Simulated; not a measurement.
# K2Fe2S6, r2SCAN: a self-consistent calculation at fixed positions

Program: an electronic-structure code (development build), plane waves with its own PAW datasets. The cell is a known structure type with other elements put in, at an estimated volume. It was generated, and needn't be a real material.

## Input

Lengths are in Å, energies in eV and positions fractional. Keys for the starting density, mixing and convergence are left out.

```yaml
crystal:
  lattice:
    - [3.32673204, 5.6551288, 0.0]
    - [3.32673204, -5.6551288, 0.0]
    - [0.0, 0.0, -5.51343786]
  atoms:
    - { symbol: K, position: [0.3364, 0.6636, 0.75] }
    - { symbol: K, position: [0.6636, 0.3364, 0.25] }
    - { symbol: Fe, position: [0.0, 0.0, 0.0] }
    - { symbol: Fe, position: [0.0, 0.0, 0.5] }
    - { symbol: S, position: [0.8303, 0.1697, 0.75] }
    - { symbol: S, position: [0.1697, 0.8303, 0.25] }
    - { symbol: S, position: [0.3271, 0.1601, 0.75] }
    - { symbol: S, position: [0.6729, 0.8399, 0.25] }
    - { symbol: S, position: [0.1601, 0.3271, 0.25] }
    - { symbol: S, position: [0.8399, 0.6729, 0.75] }
kpoints:
  mp_grid: { grid: [3, 3, 3], shift: [0.5, 0.5, 0.0] }
magnetization:
  spin_polarized: false
scf:
  occupations: { method: fermi_dirac }
  lower_state_search: "off"
hamiltonian:
  pseudopotentials: { kind: paw }
  xc: r2scan
basis:
  ecutwfc: 500
```

## Result

- Free energy: -17495.5376 eV per cell, -1749.5538 eV per atom (its zero depends on the PAW datasets)
- Energy extrapolated to zero smearing: -17495.3088 eV per cell
- Valence electrons: 86
- k-points at the start of the run: 8
- Spin: not polarised

Electrons near each atom are the smooth valence density's integral over a sphere (radii in Å: K 1.40, Fe 1.40, S 1.32). The spheres may overlap, only waves up to 11 Å⁻¹ are summed, and the values aren't ionic charges.

| Atom | Electrons |
|---|---|
| K 1 | 7.84 |
| K 2 | 7.84 |
| Fe 3 | 15.99 |
| Fe 4 | 15.99 |
| S 5 | 5.19 |
| S 6 | 5.19 |
| S 7 | 5.22 |
| S 8 | 5.22 |
| S 9 | 5.22 |
| S 10 | 5.22 |

Long-wave Fourier components of the smooth valence density, as its integral over the cell times exp(-iG·r), in electrons:

| h k l | d, Å | Re | Im |
|---|---|---|---|
| 0 1 0 | 5.735 | 26.4 | 0.00 |
| 1 0 0 | 5.735 | 26.4 | 0.00 |
| 1 -1 0 | 5.655 | 26.2 | 0.00 |
| 0 1 1 | 3.974 | -4.38 | 0.00 |
| 0 1 -1 | 3.974 | 4.38 | 0.00 |
| 1 0 1 | 3.974 | 4.38 | 0.00 |
| 1 0 -1 | 3.974 | -4.38 | 0.00 |
| 1 -1 1 | 3.948 | -4.32 | 0.00 |
| 1 -1 -1 | 3.948 | 4.32 | 0.00 |
| 1 1 0 | 3.327 | 28.8 | 0.00 |
| 1 -2 0 | 3.280 | 28.5 | 0.00 |
| 2 -1 0 | 3.280 | 28.5 | 0.00 |
| 0 2 0 | 2.867 | 10.5 | 0.00 |
| 2 0 0 | 2.867 | 10.5 | 0.00 |

This state isn't known to be the ground state.
